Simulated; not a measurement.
# CsPd4As3, PBE: a self-consistent calculation at fixed positions

Program: an electronic-structure code (development build), plane waves with its own PAW datasets. The cell is a known structure type with other elements put in, at an estimated volume. It was generated, and needn't be a real material.

## Input

Lengths are in Å, energies in eV and positions fractional. Keys for the starting density, mixing and convergence are left out.

```yaml
crystal:
  lattice:
    - [4.138247, 0.0, 0.0]
    - [0.0, 4.138247, 0.0]
    - [0.0, 0.0, 9.922044]
  atoms:
    - { symbol: Cs, position: [0.0, 0.0, 0.5] }
    - { symbol: Pd, position: [0.0, 0.5, 0.16323] }
    - { symbol: Pd, position: [0.5, 0.0, 0.16323] }
    - { symbol: Pd, position: [0.0, 0.5, 0.83677] }
    - { symbol: Pd, position: [0.5, 0.0, 0.83677] }
    - { symbol: As, position: [0.5, 0.5, 0.3015] }
    - { symbol: As, position: [0.5, 0.5, 0.6985] }
    - { symbol: As, position: [0.0, 0.0, 0.0] }
kpoints:
  mp_grid: { grid: [4, 4, 2], shift: [0.0, 0.0, 0.5] }
magnetization:
  spin_polarized: false
scf:
  occupations: { method: cold, width: 0.017 }
  lower_state_search: "off"
hamiltonian:
  pseudopotentials: { kind: paw }
  xc: pbe
basis:
  ecutwfc: 420
```

## Result

- Free energy: -48133.4687 eV per cell, -6016.6836 eV per atom (its zero depends on the PAW datasets)
- Energy extrapolated to zero smearing: -48133.4684 eV per cell
- Valence electrons: 126
- k-points at the start of the run: 6
- Spin: not polarised

Electrons near each atom are the smooth valence density's integral over a sphere (radii in Å: Cs 1.40, Pd 1.40, As 1.40). The spheres may overlap, only waves up to 11 Å⁻¹ are summed, and the values aren't ionic charges.

| Atom | Electrons |
|---|---|
| Cs 1 | 6.72 |
| Pd 2 | 17.37 |
| Pd 3 | 17.37 |
| Pd 4 | 17.37 |
| Pd 5 | 17.37 |
| As 6 | 14.20 |
| As 7 | 14.20 |
| As 8 | 14.10 |

Long-wave Fourier components of the smooth valence density, as its integral over the cell times exp(-iG·r), in electrons:

| h k l | d, Å | Re | Im |
|---|---|---|---|
| 0 0 1 | 9.922 | 32.9 | 0.00 |
| 0 0 2 | 4.961 | -30.0 | 0.00 |
| 0 1 0 | 4.138 | -7.13 | 0.00 |
| 1 0 0 | 4.138 | -7.13 | 0.00 |
| 0 1 1 | 3.819 | 14.3 | 0.00 |
| 0 1 -1 | 3.819 | 14.3 | 0.00 |
| 1 0 1 | 3.819 | 14.3 | 0.00 |
| 1 0 -1 | 3.819 | 14.3 | 0.00 |
| 0 0 3 | 3.307 | -25.1 | 0.00 |
| 0 1 2 | 3.178 | 30.1 | 0.00 |
| 0 1 -2 | 3.178 | 30.1 | 0.00 |
| 1 0 2 | 3.178 | 30.1 | 0.00 |
| 1 0 -2 | 3.178 | 30.1 | 0.00 |
| 1 1 0 | 2.926 | -13.1 | 0.00 |

This state isn't known to be the ground state.
